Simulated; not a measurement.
# O7V2Dy2, r2SCAN +U: a self-consistent calculation at fixed positions

Program: an electronic-structure code (development build), plane waves with its own PAW datasets. The cell is a crystal's, with a point defect. It was generated, and needn't be a real material.

## Input

Lengths are in Å, energies in eV and positions fractional. Keys for the starting density, mixing and convergence are left out.

```yaml
crystal:
  lattice:
    - [-3.553398, 3.600295, 3.136314]
    - [3.540096, -3.580525, 3.098787]
    - [3.549284, 3.576411, -3.113881]
  atoms:
    - { symbol: O, position: [0.506943, 0.322899, 0.182363] }
    - { symbol: O, position: [0.077808, 0.390923, 0.320443] }
    - { symbol: O, position: [0.136439, 0.316567, 0.815871] }
    - { symbol: O, position: [0.068612, 0.751052, 0.684542] }
    - { symbol: O, position: [0.244844, 0.927778, 0.311972] }
    - { symbol: O, position: [0.674734, 0.496834, 0.811733] }
    - { symbol: O, position: [0.617731, 0.942635, 0.692541] }
    - { symbol: V, position: [0.498502, 0.499435, 0.99895] }
    - { symbol: V, position: [0.243685, 0.741595, 0.501001] }
    - { symbol: Dy, position: [0.007872, 0.003601, 0.000865] }
    - { symbol: Dy, position: [0.747787, 0.247911, 0.496954] }
kpoints:
  mp_grid: { grid: [4, 4, 4], shift: [0.0, 0.5, 0.5] }
magnetization:
  spin_polarized: false
scf:
  occupations: { method: fermi_dirac }
hamiltonian:
  pseudopotentials: { kind: paw }
  xc: r2scan
  hubbard:
    projectors: all-electron-ortho-atomic
    sites:
      - { species: Dy, l: f, u_eff: 3.21 }
      - { species: V, l: d, u_eff: 5.8 }
basis:
  ecutwfc: 500
```

## Result

- Free energy: -31040.8698 eV per cell, -2821.8973 eV per atom (its zero depends on the PAW datasets)
- Energy extrapolated to zero smearing: -31040.7283 eV per cell
- Valence electrons: 108
- k-points at the start of the run: 32
- Spin: not polarised

Electrons near each atom are the smooth valence density's integral over a sphere (radii in Å: O 0.95, V 1.40, Dy 1.40). The spheres may overlap, only waves up to 11 Å⁻¹ are summed, and the values aren't ionic charges.

| Atom | Electrons |
|---|---|
| O 1 | 5.81 |
| O 2 | 5.83 |
| O 3 | 5.79 |
| O 4 | 5.80 |
| O 5 | 5.75 |
| O 6 | 5.80 |
| O 7 | 5.74 |
| V 8 | 13.92 |
| V 9 | 14.52 |
| Dy 10 | 17.82 |
| Dy 11 | 17.79 |

Eigenvalues of the Hubbard occupation matrices (for one spin):

- V 8 3d: 0.14 0.15 0.29 0.30 0.76
- V 9 3d: 0.25 0.26 0.33 0.36 0.36
- Dy 10 4f: 0.02 0.02 0.55 1.00 1.00 1.00 1.00
- Dy 11 4f: 0.01 0.02 0.56 1.00 1.00 1.00 1.00

Long-wave Fourier components of the smooth valence density, as the integral over the cell of the density times exp(-iG·r), in electrons:

| h k l | d, Å | Re | Im |
|---|---|---|---|
| 1 -1 0 | 5.046 | -2.04 | -5.39 |
| 0 0 1 | 5.041 | -1.89 | 5.09 |
| 1 0 0 | 4.721 | 7.21 | -0.85 |
| 0 1 -1 | 4.692 | 7.84 | -0.14 |
| 1 0 -1 | 4.692 | 9.76 | -5.54 |
| 0 1 0 | 4.672 | 0.93 | -9.79 |
| 1 -1 1 | 3.588 | 47.6 | -0.23 |
| 1 -1 -1 | 3.545 | 55.7 | -4.17 |
| 1 1 -1 | 3.118 | 3.21 | 1.79 |
| 2 -1 0 | 2.858 | 1.13 | 2.42 |
| 1 0 1 | 2.851 | -6.57 | -0.87 |
| 0 1 -2 | 2.843 | 0.02 | 2.80 |
| 1 -2 1 | 2.840 | -6.84 | -0.55 |
| 2 -1 -1 | 2.840 | -1.81 | 0.03 |

This state isn't known to be the ground state. Spin polarisation was switched off, and a magnetic state may lie much lower.
